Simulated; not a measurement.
# O8S2Cd2PrSm, PBE: a self-consistent calculation at fixed positions

Program: an electronic-structure code (development build), plane waves with its own PAW datasets. The cell is a stack of two films. It was generated, and needn't be a real material.

## Input

Lengths are in Å, energies in eV and positions fractional. Keys for the starting density, mixing and convergence are left out.

```yaml
crystal:
  lattice:
    - [4.419812, -0.11216, -0.069713]
    - [0.111893, -4.380432, -0.129273]
    - [-0.191383, 0.35574, 11.894165]
  atoms:
    - { symbol: O, position: [0.749902, 0.081106, 0.058998] }
    - { symbol: O, position: [0.258408, 0.349579, 0.369858] }
    - { symbol: S, position: [0.806449, 0.379966, 0.055593] }
    - { symbol: S, position: [0.302613, 0.039152, 0.368374] }
    - { symbol: O, position: [0.117625, 0.404408, 0.059211] }
    - { symbol: O, position: [0.618179, 0.018598, 0.374943] }
    - { symbol: Cd, position: [0.323469, 0.853752, 0.062029] }
    - { symbol: Cd, position: [0.831725, 0.561494, 0.365881] }
    - { symbol: O, position: [0.67993, 0.522344, 0.167291] }
    - { symbol: O, position: [0.686041, 0.526523, 0.575148] }
    - { symbol: O, position: [0.176468, 0.922033, 0.488453] }
    - { symbol: O, position: [0.179235, 0.915713, 0.257029] }
    - { symbol: Pr, position: [0.025086, 0.000258, 0.744229] }
    - { symbol: Sm, position: [0.522626, 0.498021, 0.892114] }
kpoints:
  mp_grid: { grid: [4, 4, 2], shift: [0.5, 0.5, 0.0] }
magnetization:
  spin_polarized: false
scf:
  occupations: { method: fermi_dirac }
  lower_state_search: "off"
hamiltonian:
  pseudopotentials: { kind: paw }
  xc: pbe
basis:
  ecutwfc: 420
```

## Result

- Free energy: -38012.6788 eV per cell, -2715.1913 eV per atom (its zero depends on the PAW datasets)
- Energy extrapolated to zero smearing: -38012.0305 eV per cell
- Valence electrons: 129
- k-points at the start of the run: 16
- Spin: not polarised

Electrons near each atom are the smooth valence density's integral over a sphere (radii in Å: O 0.95, S 1.32, Cd 1.40, Pr 1.40, Sm 1.40). The spheres may overlap, only waves up to 11 Å⁻¹ are summed, and the values aren't ionic charges.

| Atom | Electrons |
|---|---|
| O 1 | 6.16 |
| O 2 | 6.18 |
| S 3 | 10.19 |
| S 4 | 10.47 |
| O 5 | 6.11 |
| O 6 | 6.10 |
| Cd 7 | 18.81 |
| Cd 8 | 18.64 |
| O 9 | 5.84 |
| O 10 | 5.27 |
| O 11 | 5.64 |
| O 12 | 5.91 |
| Pr 13 | 10.29 |
| Sm 14 | 14.02 |

Long-wave Fourier components of the smooth valence density, as its integral over the cell times exp(-iG·r), in electrons:

| h k l | d, Å | Re | Im |
|---|---|---|---|
| 0 0 1 | 11.874 | 12.1 | -27.7 |
| 0 0 2 | 5.937 | 15.1 | 14.5 |
| 1 0 0 | 4.414 | -2.49 | 0.22 |
| 0 1 0 | 4.371 | -6.55 | 11.8 |
| 0 1 -1 | 4.181 | -4.66 | -1.22 |
| 1 0 -1 | 4.178 | -14.0 | -8.40 |
| 1 0 1 | 4.098 | -13.9 | -11.9 |
| 0 1 1 | 4.026 | 6.39 | 3.56 |
| 0 0 3 | 3.958 | 20.8 | -32.6 |
| 0 1 -2 | 3.622 | -7.19 | 17.7 |
| 1 0 -2 | 3.594 | -3.38 | -2.84 |
| 1 0 2 | 3.493 | -18.5 | -7.35 |
| 0 1 2 | 3.426 | 1.19 | -11.9 |
| 1 1 0 | 3.186 | 11.0 | -31.0 |

This state isn't known to be the ground state.
